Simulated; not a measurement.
# Ir4Lu4Si4, r2SCAN: a self-consistent calculation at fixed positions

Program: an electronic-structure code (development build), plane waves with its own PAW datasets. The cell is strained, with displaced atoms. It was generated, and needn't be a real material.

## Input

Lengths are in Å, energies in eV and positions fractional. Keys for the starting density, mixing and convergence are left out.

```yaml
crystal:
  lattice:
    - [6.926934, -0.014972, 0.04177]
    - [-0.00931, 4.225505, -0.03162]
    - [0.046714, -0.056869, 7.607236]
  atoms:
    - { symbol: Ir, position: [0.332911, 0.207167, 0.42841] }
    - { symbol: Ir, position: [0.153136, 0.752214, 0.956341] }
    - { symbol: Ir, position: [0.860978, 0.261168, 0.057277] }
    - { symbol: Ir, position: [0.653588, 0.770641, 0.58202] }
    - { symbol: Lu, position: [0.996293, 0.303067, 0.68984] }
    - { symbol: Lu, position: [0.512492, 0.760816, 0.200896] }
    - { symbol: Lu, position: [0.475883, 0.236525, 0.796989] }
    - { symbol: Lu, position: [0.999034, 0.73517, 0.305805] }
    - { symbol: Si, position: [0.21275, 0.252236, 0.132088] }
    - { symbol: Si, position: [0.296099, 0.778061, 0.615794] }
    - { symbol: Si, position: [0.731341, 0.247906, 0.380107] }
    - { symbol: Si, position: [0.802072, 0.731677, 0.870634] }
kpoints:
  mp_grid: { grid: [3, 4, 3], shift: [0.5, 0.5, 0.5] }
magnetization:
  spin_polarized: false
scf:
  occupations: { method: fermi_dirac }
  lower_state_search: "off"
hamiltonian:
  pseudopotentials: { kind: paw }
  xc: r2scan
basis:
  ecutwfc: 500
```

## Result

- Free energy: -109338.1373 eV per cell, -9111.5114 eV per atom (its zero depends on the PAW datasets)
- Energy extrapolated to zero smearing: -109338.0630 eV per cell
- Valence electrons: 184
- k-points at the start of the run: 18
- Spin: not polarised

Electrons near each atom are the smooth valence density's integral over a sphere (radii in Å: Ir 1.40, Lu 1.40, Si 1.40). The spheres may overlap, only waves up to 11 Å⁻¹ are summed, and the values aren't ionic charges.

| Atom | Electrons |
|---|---|
| Ir 1 | 16.13 |
| Ir 2 | 16.04 |
| Ir 3 | 16.04 |
| Ir 4 | 16.08 |
| Lu 5 | 22.93 |
| Lu 6 | 22.86 |
| Lu 7 | 22.91 |
| Lu 8 | 22.96 |
| Si 9 | 3.71 |
| Si 10 | 3.68 |
| Si 11 | 3.43 |
| Si 12 | 3.65 |

Long-wave Fourier components of the smooth valence density, as its integral over the cell times exp(-iG·r), in electrons:

| h k l | d, Å | Re | Im |
|---|---|---|---|
| 0 0 1 | 7.606 | -1.12 | -0.60 |
| 1 0 0 | 6.926 | 3.08 | -2.49 |
| 1 0 1 | 5.152 | 3.34 | -3.00 |
| 1 0 -1 | 5.091 | 3.20 | 1.40 |
| 0 1 0 | 4.225 | -0.88 | 1.37 |
| 0 0 2 | 3.803 | -27.6 | -3.79 |
| 0 1 -1 | 3.717 | -49.5 | 4.91 |
| 0 1 1 | 3.670 | 46.4 | -3.25 |
| 1 -1 0 | 3.614 | -9.17 | -1.82 |
| 1 1 0 | 3.600 | -18.6 | -4.15 |
| 2 0 0 | 3.463 | 51.9 | 4.20 |
| 1 0 2 | 3.351 | 29.4 | -2.11 |
| 1 0 -2 | 3.317 | -16.1 | -1.82 |
| 1 -1 1 | 3.288 | -24.5 | -1.67 |

This state isn't known to be the ground state.
